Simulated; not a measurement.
# C2Fe2Se6, r2SCAN: a self-consistent calculation at fixed positions

Program: an electronic-structure code (development build), plane waves with its own PAW datasets. The cell is a known structure type with other elements put in, then strained and with its atoms displaced. It was generated, and needn't be a real material.

## Input

Lengths are in Å, energies in eV and positions fractional. Keys for the starting density, mixing and convergence are left out.

```yaml
crystal:
  lattice:
    - [6.076374, -0.008948, 0.068964]
    - [-3.045937, 5.231696, -0.052977]
    - [-2.968119, 1.724383, 6.32574]
  atoms:
    - { symbol: C, position: [0.55209, 0.442518, 0.665313] }
    - { symbol: Fe, position: [0.830705, 0.168611, 0.485496] }
    - { symbol: Fe, position: [0.174007, 0.837517, 0.502741] }
    - { symbol: Se, position: [0.575784, 0.051012, 0.753178] }
    - { symbol: Se, position: [0.933542, 0.764933, 0.735596] }
    - { symbol: Se, position: [0.236388, 0.437918, 0.747009] }
    - { symbol: C, position: [0.435288, 0.555053, 0.331915] }
    - { symbol: Se, position: [0.414368, 0.904046, 0.255067] }
    - { symbol: Se, position: [0.082256, 0.242873, 0.24286] }
    - { symbol: Se, position: [0.733897, 0.606164, 0.238365] }
kpoints:
  mp_grid: { grid: [4, 4, 3], shift: [0.5, 0.0, 0.0] }
magnetization:
  spin_polarized: false
scf:
  occupations: { method: fermi_dirac }
  lower_state_search: "off"
hamiltonian:
  pseudopotentials: { kind: paw }
  xc: r2scan
basis:
  ecutwfc: 500
```

## Result

- Free energy: -42338.5861 eV per cell, -4233.8586 eV per atom (its zero depends on the PAW datasets)
- Energy extrapolated to zero smearing: -42338.4275 eV per cell
- Valence electrons: 136
- k-points at the start of the run: 24
- Spin: not polarised

Electrons near each atom are the smooth valence density's integral over a sphere (radii in Å: C 1.06, Fe 1.40, Se 1.40). The spheres may overlap, only waves up to 11 Å⁻¹ are summed, and the values aren't ionic charges.

| Atom | Electrons |
|---|---|
| C 1 | 3.30 |
| Fe 2 | 15.42 |
| Fe 3 | 15.65 |
| Se 4 | 14.88 |
| Se 5 | 14.96 |
| Se 6 | 14.91 |
| C 7 | 3.55 |
| Se 8 | 15.06 |
| Se 9 | 14.96 |
| Se 10 | 14.99 |

Long-wave Fourier components of the smooth valence density, as its integral over the cell times exp(-iG·r), in electrons:

| h k l | d, Å | Re | Im |
|---|---|---|---|
| 0 0 1 | 6.365 | -32.8 | -1.12 |
| 1 0 0 | 5.080 | 7.53 | -2.42 |
| 0 1 0 | 5.051 | 10.9 | 6.33 |
| 1 -1 -1 | 5.040 | 8.33 | 5.92 |
| 1 -1 0 | 4.652 | -9.19 | 5.78 |
| 0 1 1 | 4.571 | -12.5 | -1.17 |
| 1 0 -1 | 4.567 | -11.5 | -0.96 |
| 1 0 1 | 3.559 | -8.72 | 2.90 |
| 0 1 -1 | 3.537 | -9.74 | -1.07 |
| 1 -1 -2 | 3.495 | -7.68 | -0.43 |
| 0 0 2 | 3.183 | -45.6 | -2.24 |
| 1 -1 1 | 3.125 | 13.9 | -3.67 |
| 0 1 2 | 3.073 | 13.8 | -1.95 |
| 1 0 -2 | 3.064 | 11.9 | 4.09 |

This state isn't known to be the ground state.
